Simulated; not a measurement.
# Cs3Si2Al2, a composed functional: a self-consistent calculation at fixed positions

Program: an electronic-structure code (development build), plane waves with its own PAW datasets. The cell is a known structure type with other elements put in, at an estimated volume. It was generated, and needn't be a real material.

## Input

Lengths are in Å, energies in eV and positions fractional. Keys for the starting density, mixing and convergence are left out.

```yaml
crystal:
  lattice:
    - [0.0, 0.0, 5.264813]
    - [4.356086, 0.0, 0.0]
    - [2.178043, 10.138988, -2.632407]
  atoms:
    - { symbol: Cs, position: [0.0, 0.5, 0.0] }
    - { symbol: Si, position: [0.3665, 0.6335, 0.733] }
    - { symbol: Si, position: [0.6335, 0.3665, 0.267] }
    - { symbol: Al, position: [0.4357, 0.0643, 0.8714] }
    - { symbol: Al, position: [0.5643, 0.9357, 0.1286] }
    - { symbol: Cs, position: [0.185, 0.815, 0.37] }
    - { symbol: Cs, position: [0.815, 0.185, 0.63] }
kpoints:
  mp_grid: { grid: [3, 3, 1], shift: [0, 0, 0] }
magnetization:
  spin_polarized: false
scf:
  occupations: { method: fermi_dirac }
hamiltonian:
  pseudopotentials: { kind: paw }
  xc:
    exchange: pbe
    correlation: pbe
    exx: [{ coeff: 0.241, omega: 0.877 }, { coeff: 0.122 }]
basis:
  ecutwfc: 420
```

## Result

The hybrid ran on the mesh above. Its free energy and density were then corrected to a 4×4×2 mesh, by adding the change that a PBE run showed between the two meshes.

- Free energy: -19370.4283 eV per cell, -2767.2040 eV per atom (its zero depends on the PAW datasets)
- Valence electrons: 41
- k-points at the start of the run: 5
- Spin: not polarised

Electrons near each atom are the smooth valence density's integral over a sphere (radii in Å: Cs 1.40, Si 1.40, Al 1.40). The spheres may overlap, only waves up to 11 Å⁻¹ are summed, and the values aren't ionic charges.

| Atom | Electrons |
|---|---|
| Cs 1 | 6.72 |
| Si 2 | 3.09 |
| Si 3 | 3.09 |
| Al 4 | 1.99 |
| Al 5 | 1.99 |
| Cs 6 | 6.71 |
| Cs 7 | 6.71 |

Long-wave Fourier components of the smooth valence density, as its integral over the cell times exp(-iG·r), in electrons:

| h k l | d, Å | Re | Im |
|---|---|---|---|
| 0 0 1 | 10.139 | -0.09 | 0.00 |
| 1 0 0 | 5.096 | 3.65 | 0.00 |
| 1 0 -1 | 5.096 | 3.66 | 0.00 |
| 0 0 2 | 5.069 | -0.39 | 0.00 |
| 0 1 0 | 4.259 | -1.76 | 0.00 |
| 0 1 1 | 4.259 | -1.75 | 0.00 |
| 1 0 1 | 4.154 | -1.70 | 0.00 |
| 1 0 -2 | 4.154 | -1.72 | 0.00 |
| 0 1 2 | 3.662 | -8.61 | 0.00 |
| 0 1 -1 | 3.662 | -8.61 | 0.00 |
| 0 0 3 | 3.380 | 9.28 | 0.00 |
| 1 1 0 | 3.356 | 5.09 | 0.00 |
| 1 -1 -1 | 3.356 | 5.09 | 0.00 |
| 1 0 -3 | 3.213 | 11.2 | 0.00 |

This state isn't known to be the ground state.
